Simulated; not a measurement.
# Ni2LaSi2, PBE with spin-orbit coupling: a self-consistent calculation at fixed positions

Program: an electronic-structure code (development build), plane waves with its own PAW datasets. The cell is strained, with displaced atoms. It was generated, and needn't be a real material.

## Input

Lengths are in Å, energies in eV and positions fractional. Keys for the starting density, mixing and convergence are left out.

```yaml
crystal:
  lattice:
    - [0.036272, 4.122433, 0.021277]
    - [4.149358, 0.036272, 0.004502]
    - [2.087494, 2.054207, -4.854062]
  atoms:
    - { symbol: Ni, position: [0.770936, 0.243232, 0.500295] }
    - { symbol: Ni, position: [0.255833, 0.755693, 0.479981] }
    - { symbol: La, position: [0.986718, 0.015529, 0.001788] }
    - { symbol: Si, position: [0.395522, 0.347695, 0.255947] }
    - { symbol: Si, position: [0.586692, 0.628333, 0.728204] }
kpoints:
  mp_grid: { grid: [5, 5, 4], shift: [0.5, 0.5, 0.5] }
magnetization:
  noncollinear: true
  spin_orbit: true
scf:
  occupations: { method: fermi_dirac }
hamiltonian:
  pseudopotentials: { kind: paw_fr }
  xc: pbe
basis:
  ecutwfc: 420
```

## Result

- Free energy: -19210.7668 eV per cell, -3842.1534 eV per atom (its zero depends on the PAW datasets)
- Energy extrapolated to zero smearing: -19210.7050 eV per cell
- Valence electrons: 55
- k-points at the start of the run: 50
- Spin: spinor wavefunctions, with every site's spin moment under 0.01 μB

Electrons near each atom are the smooth valence density's integral over a sphere (radii in Å: Ni 1.38, La 1.40, Si 1.40). The spheres may overlap, only waves up to 11 Å⁻¹ are summed, and the values aren't ionic charges.

| Atom | Electrons |
|---|---|
| Ni 1 | 17.84 |
| Ni 2 | 17.90 |
| La 3 | 8.28 |
| Si 4 | 3.61 |
| Si 5 | 3.60 |

Long-wave Fourier components of the smooth valence density, as its integral over the cell times exp(-iG·r), in electrons:

| h k l | d, Å | Re | Im |
|---|---|---|---|
| 0 0 1 | 4.867 | -25.2 | -2.09 |
| 0 1 0 | 3.819 | 4.51 | -0.74 |
| 0 1 1 | 3.814 | 3.78 | -0.92 |
| 1 0 0 | 3.810 | 4.03 | 0.18 |
| 1 0 1 | 3.781 | 0.52 | 0.30 |
| 1 1 1 | 2.950 | -21.1 | 0.81 |
| 1 -1 0 | 2.899 | -21.1 | 2.97 |
| 1 0 -1 | 2.562 | 4.08 | 0.23 |
| 0 1 -1 | 2.558 | 1.33 | -0.07 |
| 0 1 2 | 2.553 | 1.57 | -0.46 |
| 1 0 2 | 2.537 | 8.21 | 0.52 |
| 1 1 0 | 2.533 | 27.7 | -2.04 |
| 1 1 2 | 2.513 | 26.9 | 0.86 |
| 1 -1 -1 | 2.497 | 27.2 | -3.18 |

This state isn't known to be the ground state.
